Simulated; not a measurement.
# S4Ti2Na2, r2SCAN +U: a self-consistent calculation at fixed positions

Program: an electronic-structure code (development build), plane waves with its own PAW datasets. The cell is a known structure type with other elements put in, at an estimated volume. It was generated, and needn't be a real material.

## Input

Lengths are in Å, energies in eV and positions fractional. Keys for the starting density, mixing and convergence are left out.

```yaml
crystal:
  lattice:
    - [1.648954, 2.856071, 0.0]
    - [-1.648954, 2.856071, 0.0]
    - [0.0, 0.0, 14.226271]
  atoms:
    - { symbol: S, position: [0.3333, 0.3334, 0.142] }
    - { symbol: S, position: [0.6666, 0.6667, 0.642] }
    - { symbol: S, position: [0.3333, 0.3334, 0.358] }
    - { symbol: S, position: [0.6667, 0.6667, 0.858] }
    - { symbol: Ti, position: [0.0, 0.0, 0.25] }
    - { symbol: Ti, position: [0.0, 0.0, 0.75] }
    - { symbol: Na, position: [0.0, 0.0, 0.0] }
    - { symbol: Na, position: [0.0, 0.0, 0.5] }
kpoints:
  mp_grid: { grid: [6, 6, 2], shift: [0.0, 0.0, 0.5] }
magnetization:
  spin_polarized: false
scf:
  occupations: { method: cold, width: 0.059 }
  lower_state_search: "off"
hamiltonian:
  pseudopotentials: { kind: paw }
  xc: r2scan
  hubbard:
    projectors: all-electron-ortho-atomic
    sites: [{ species: Ti, l: d, u: 7.77, j: 0.99 }]
basis:
  ecutwfc: 500
```

## Result

- Free energy: -11607.9396 eV per cell, -1450.9925 eV per atom (its zero depends on the PAW datasets)
- Energy extrapolated to zero smearing: -11607.9386 eV per cell
- Valence electrons: 66
- k-points at the start of the run: 21
- Spin: not polarised

Electrons near each atom are the smooth valence density's integral over a sphere (radii in Å: S 1.32, Ti 1.40, Na 1.40). The spheres may overlap, only waves up to 11 Å⁻¹ are summed, and the values aren't ionic charges.

| Atom | Electrons |
|---|---|
| S 1 | 5.59 |
| S 2 | 5.59 |
| S 3 | 5.59 |
| S 4 | 5.59 |
| Ti 5 | 11.00 |
| Ti 6 | 11.00 |
| Na 7 | 8.39 |
| Na 8 | 8.39 |

Eigenvalues of the Hubbard occupation matrices (for one spin):

- Ti 5 3d: 0.10 0.11 0.22 0.30 0.54
- Ti 6 3d: 0.09 0.13 0.26 0.27 0.53

Long-wave Fourier components of the smooth valence density, as the integral over the cell of the density times exp(-iG·r), in electrons:

| h k l | d, Å | Re | Im |
|---|---|---|---|
| 0 0 2 | 7.113 | -9.21 | 0.00 |
| 0 0 4 | 3.557 | 17.7 | 0.00 |
| 0 1 0 | 2.856 | 22.0 | -0.06 |
| 1 1 0 | 2.856 | 21.9 | -0.01 |
| 1 0 0 | 2.856 | 21.9 | 0.01 |
| 0 0 5 | 2.845 | 0.00 | 0.03 |
| 0 1 1 | 2.800 | -6.45 | -0.08 |
| 0 1 -1 | 2.800 | 6.45 | 0.08 |
| 1 1 1 | 2.800 | 6.46 | 0.02 |
| 1 1 -1 | 2.800 | -6.46 | -0.02 |
| 1 0 1 | 2.800 | -6.46 | 0.02 |
| 1 0 -1 | 2.800 | 6.46 | -0.02 |
| 0 1 2 | 2.650 | 0.54 | 0.06 |
| 0 1 -2 | 2.650 | 0.54 | 0.06 |

A later search on this cell and these settings reached a state 5.0 meV per atom lower, so the state above isn't the ground state.
